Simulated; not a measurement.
# Cl8CuI3, RPBE: a self-consistent calculation at fixed positions

Program: an electronic-structure code (development build), plane waves with its own PAW datasets. The cell is a known structure type with other elements put in, at an estimated volume. It was generated, and needn't be a real material.

## Input

Lengths are in Å, energies in eV and positions fractional. Keys for the starting density, mixing and convergence are left out.

```yaml
crystal:
  lattice:
    - [6.92838995, 0.0, 0.0]
    - [1.01783368, 6.87614327, 0.0]
    - [0.95028525, 0.07826606, 7.55368981]
  atoms:
    - { symbol: Cl, position: [0.50023, 0.24321, 0.91687] }
    - { symbol: Cl, position: [0.49977, 0.75679, 0.08313] }
    - { symbol: Cl, position: [0.83411, 0.22296, 0.49312] }
    - { symbol: Cl, position: [0.16589, 0.77704, 0.50688] }
    - { symbol: Cl, position: [0.71984, 0.70372, 0.43366] }
    - { symbol: Cl, position: [0.28016, 0.29628, 0.56634] }
    - { symbol: Cu, position: [0.0, 0.5, 0.5] }
    - { symbol: I, position: [0.0, 0.0, 0.0] }
    - { symbol: I, position: [0.65577, 0.2333, 0.16952] }
    - { symbol: I, position: [0.34423, 0.7667, 0.83048] }
    - { symbol: Cl, position: [0.10925, 0.46646, 0.20112] }
    - { symbol: Cl, position: [0.89075, 0.53354, 0.79888] }
kpoints:
  mp_grid: { grid: [3, 3, 3], shift: [0.0, 0.0, 0.0] }
magnetization:
  spin_polarized: false
scf:
  occupations: { method: fermi_dirac }
  lower_state_search: "off"
hamiltonian:
  pseudopotentials: { kind: paw }
  xc: rpbe
basis:
  ecutwfc: 420
```

## Result

- Free energy: -37862.8047 eV per cell, -3155.2337 eV per atom (its zero depends on the PAW datasets)
- Energy extrapolated to zero smearing: -37862.5996 eV per cell
- Valence electrons: 126
- k-points at the start of the run: 14
- Spin: not polarised

Electrons near each atom are the smooth valence density's integral over a sphere (radii in Å: Cl 1.28, Cu 1.40, I 1.40). The spheres may overlap, only waves up to 11 Å⁻¹ are summed, and the values aren't ionic charges.

| Atom | Electrons |
|---|---|
| Cl 1 | 6.19 |
| Cl 2 | 6.19 |
| Cl 3 | 6.10 |
| Cl 4 | 6.10 |
| Cl 5 | 6.09 |
| Cl 6 | 6.09 |
| Cu 7 | 18.57 |
| I 8 | 14.96 |
| I 9 | 14.96 |
| I 10 | 14.96 |
| Cl 11 | 6.10 |
| Cl 12 | 6.10 |

Long-wave Fourier components of the smooth valence density, as its integral over the cell times exp(-iG·r), in electrons:

| h k l | d, Å | Re | Im |
|---|---|---|---|
| 0 0 1 | 7.554 | 2.72 | 0.00 |
| 0 1 0 | 6.876 | -12.5 | 0.00 |
| 1 0 0 | 6.803 | 17.4 | 0.00 |
| 1 0 1 | 5.393 | -3.15 | 0.00 |
| 1 1 0 | 5.227 | 8.17 | 0.00 |
| 0 1 1 | 5.111 | 13.6 | 0.00 |
| 0 1 -1 | 5.059 | 46.8 | 0.00 |
| 1 0 -1 | 4.774 | -37.9 | 0.00 |
| 1 -1 0 | 4.521 | -30.6 | 0.00 |
| 1 1 1 | 4.518 | 46.6 | 0.00 |
| 1 1 -1 | 4.107 | 22.1 | 0.00 |
| 1 -1 1 | 4.013 | 15.7 | 0.00 |
| 0 0 2 | 3.777 | 27.1 | 0.00 |
| 1 -1 -1 | 3.758 | 12.6 | 0.00 |

This state isn't known to be the ground state.
